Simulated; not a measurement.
# ZrN, PBE: a self-consistent calculation at fixed positions

Program: an electronic-structure code (development build), plane waves with its own PAW datasets. The cell is a known structure type with other elements put in, then strained and with its atoms displaced. It was generated, and needn't be a real material.

## Input

Lengths are in Å, energies in eV and positions fractional. Keys for the starting density, mixing and convergence are left out.

```yaml
crystal:
  lattice:
    - [-0.000511, 2.308279, 2.315711]
    - [2.323507, -0.014541, 2.329742]
    - [2.313552, 2.312354, -0.004586]
  atoms:
    - { symbol: Zr, position: [0.981356, 0.097948, 0.886893] }
    - { symbol: "N", position: [0.447864, 0.440667, 0.558142] }
kpoints:
  mp_grid: { grid: [7, 7, 7], shift: [0.5, 0.0, 0.0] }
magnetization:
  spin_polarized: false
scf:
  occupations: { method: fermi_dirac }
  lower_state_search: "off"
hamiltonian:
  pseudopotentials: { kind: paw }
  xc: pbe
basis:
  ecutwfc: 420
```

## Result

- Free energy: -4570.0151 eV per cell, -2285.0075 eV per atom (its zero depends on the PAW datasets)
- Energy extrapolated to zero smearing: -4570.0019 eV per cell
- Valence electrons: 17
- k-points at the start of the run: 172
- Spin: not polarised

Electrons near each atom are the smooth valence density's integral over a sphere (radii in Å: Zr 1.40, N 1.02). The spheres may overlap, only waves up to 11 Å⁻¹ are summed, and the values aren't ionic charges.

| Atom | Electrons |
|---|---|
| Zr 1 | 10.68 |
| N 2 | 5.09 |

Long-wave Fourier components of the smooth valence density, as its integral over the cell times exp(-iG·r), in electrons:

| h k l | d, Å | Re | Im |
|---|---|---|---|
| 0 1 0 | 2.694 | 1.34 | -4.22 |
| 0 0 1 | 2.679 | 1.01 | 4.56 |
| 1 0 0 | 2.673 | 2.16 | -0.41 |
| 1 1 1 | 2.672 | 2.08 | 0.05 |
| 1 1 0 | 2.325 | 5.70 | -0.26 |
| 0 1 1 | 2.319 | 6.82 | 0.42 |
| 1 0 1 | 2.317 | 5.48 | 2.97 |
| 0 1 -1 | 1.648 | 1.49 | -0.92 |
| 1 2 1 | 1.645 | 2.79 | 0.17 |
| 1 -1 0 | 1.643 | 2.83 | 1.22 |
| 1 0 -1 | 1.639 | 2.61 | -0.16 |
| 1 1 2 | 1.635 | 2.53 | 1.47 |
| 2 1 1 | 1.635 | 2.74 | 1.41 |
| 1 2 0 | 1.407 | 0.19 | -1.70 |

This state isn't known to be the ground state.
